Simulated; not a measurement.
# InGa, r2SCAN: a self-consistent calculation at fixed positions

Program: an electronic-structure code (development build), plane waves with its own PAW datasets. The cell is a known structure type with other elements put in, at an estimated volume. It was generated, and needn't be a real material.

## Input

Lengths are in Å, energies in eV and positions fractional. Keys for the starting density, mixing and convergence are left out.

```yaml
crystal:
  lattice:
    - [0.0, 3.021253, 3.021253]
    - [3.021253, 0.0, 3.021253]
    - [3.021253, 3.021253, 0.0]
  atoms:
    - { symbol: In, position: [0.0, 0.0, 0.0] }
    - { symbol: Ga, position: [0.25, 0.25, 0.25] }
kpoints:
  mp_grid: { grid: [5, 5, 5], shift: [0.0, 0.0, 0.0] }
magnetization:
  spin_polarized: false
scf:
  occupations: { method: fermi_dirac }
  lower_state_search: "off"
hamiltonian:
  pseudopotentials: { kind: paw }
  xc: r2scan
basis:
  ecutwfc: 500
```

## Result

- Free energy: -9401.4053 eV per cell, -4700.7026 eV per atom (its zero depends on the PAW datasets)
- Energy extrapolated to zero smearing: -9401.3769 eV per cell
- Valence electrons: 26
- k-points at the start of the run: 10
- Spin: not polarised

Electrons near each atom are the smooth valence density's integral over a sphere (radii in Å: In 1.40, Ga 1.40). The spheres may overlap, only waves up to 11 Å⁻¹ are summed, and the values aren't ionic charges.

| Atom | Electrons |
|---|---|
| In 1 | 11.59 |
| Ga 2 | 12.05 |

Long-wave Fourier components of the smooth valence density, as its integral over the cell times exp(-iG·r), in electrons:

| h k l | d, Å | Re | Im |
|---|---|---|---|
| 0 0 1 | 3.489 | 8.48 | -9.77 |
| 0 1 0 | 3.489 | 8.48 | -9.77 |
| 1 0 0 | 3.489 | 8.48 | -9.77 |
| 1 1 1 | 3.489 | 8.48 | 9.77 |
| 0 1 1 | 3.021 | -1.51 | 0.00 |
| 1 0 1 | 3.021 | -1.51 | 0.00 |
| 1 1 0 | 3.021 | -1.51 | 0.00 |
| 1 2 1 | 2.136 | 12.5 | 0.00 |
| 2 1 1 | 2.136 | 12.5 | 0.00 |
| 0 1 -1 | 2.136 | 12.5 | 0.00 |
| 1 0 -1 | 2.136 | 12.5 | 0.00 |
| 1 1 2 | 2.136 | 12.5 | 0.00 |
| 1 -1 0 | 2.136 | 12.5 | 0.00 |
| 0 1 2 | 1.822 | 4.08 | 6.40 |

This state isn't known to be the ground state.
